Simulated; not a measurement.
# P4Si2Mg2, PBEsol: a self-consistent calculation at fixed positions

Program: an electronic-structure code (development build), plane waves with its own PAW datasets. The cell is strained, with displaced atoms. It was generated, and needn't be a real material.

## Input

Lengths are in Å, energies in eV and positions fractional. Keys for the starting density, mixing and convergence are left out.

```yaml
crystal:
  lattice:
    - [-0.125223, 5.815178, -0.090613]
    - [5.735659, -0.125223, -0.028887]
    - [2.830675, 2.924833, -5.043976]
  atoms:
    - { symbol: P, position: [0.674655, 0.124294, 0.247541], spin: 0.125 }
    - { symbol: P, position: [0.88083, 0.931427, 0.744483], spin: 0.125 }
    - { symbol: P, position: [0.072703, 0.6305, 0.252377], spin: 0.125 }
    - { symbol: P, position: [0.371583, 0.317695, 0.756255], spin: 0.125 }
    - { symbol: Si, position: [0.009467, 0.002705, 0.001648], spin: 0.125 }
    - { symbol: Si, position: [0.752805, 0.238707, 0.493521], spin: 0.125 }
    - { symbol: Mg, position: [0.247466, 0.754703, 0.497163], spin: 0.125 }
    - { symbol: Mg, position: [0.490295, 0.498598, 0.006423], spin: 0.125 }
kpoints:
  mp_grid: { grid: [4, 4, 4], shift: [0.0, 0.5, 0.5] }
magnetization:
  spin_polarized: true
scf:
  occupations: { method: fermi_dirac, width: 0.0701 }
hamiltonian:
  pseudopotentials: { kind: paw }
  xc: pbesol
basis:
  ecutwfc: 420
total_charge: -1.0
```

## Result

- Free energy: -8023.0619 eV per cell, -1002.8827 eV per atom (its zero depends on the PAW datasets)
- Energy extrapolated to zero smearing: -8023.0358 eV per cell
- Valence electrons: 49
- k-points at the start of the run: 32
- Spin: collinear, with every site's spin moment under 0.01 μB

Electrons near each atom are the smooth valence density's integral over a sphere (radii in Å: P 1.39, Si 1.40, Mg 1.40). The spheres may overlap, only waves up to 11 Å⁻¹ are summed, and the values aren't ionic charges.

| Atom | Electrons |
|---|---|
| P 1 | 4.84 |
| P 2 | 4.77 |
| P 3 | 4.83 |
| P 4 | 4.85 |
| Si 5 | 3.95 |
| Si 6 | 3.84 |
| Mg 7 | 9.07 |
| Mg 8 | 9.03 |

Long-wave Fourier components of the smooth valence density, as its integral over the cell times exp(-iG·r), in electrons:

| h k l | d, Å | Re | Im |
|---|---|---|---|
| 1 0 1 | 5.090 | -4.77 | 4.12 |
| 0 1 1 | 4.992 | -4.66 | -4.45 |
| 0 0 1 | 4.982 | 0.02 | -0.61 |
| 1 0 0 | 4.950 | -4.13 | -5.27 |
| 0 1 0 | 4.944 | -3.76 | 4.29 |
| 1 -1 0 | 4.172 | 0.04 | -0.05 |
| 1 1 1 | 3.994 | 0.11 | -0.16 |
| 1 -1 1 | 3.222 | 17.0 | 8.42 |
| 1 -1 -1 | 3.175 | 16.9 | -7.15 |
| 1 1 2 | 3.162 | 16.7 | -7.72 |
| 1 1 0 | 3.072 | 16.5 | 7.62 |
| 1 0 2 | 2.924 | -6.38 | -6.88 |
| 2 0 1 | 2.904 | 9.57 | 0.80 |
| 0 1 2 | 2.888 | -6.72 | 7.14 |

This state isn't known to be the ground state.
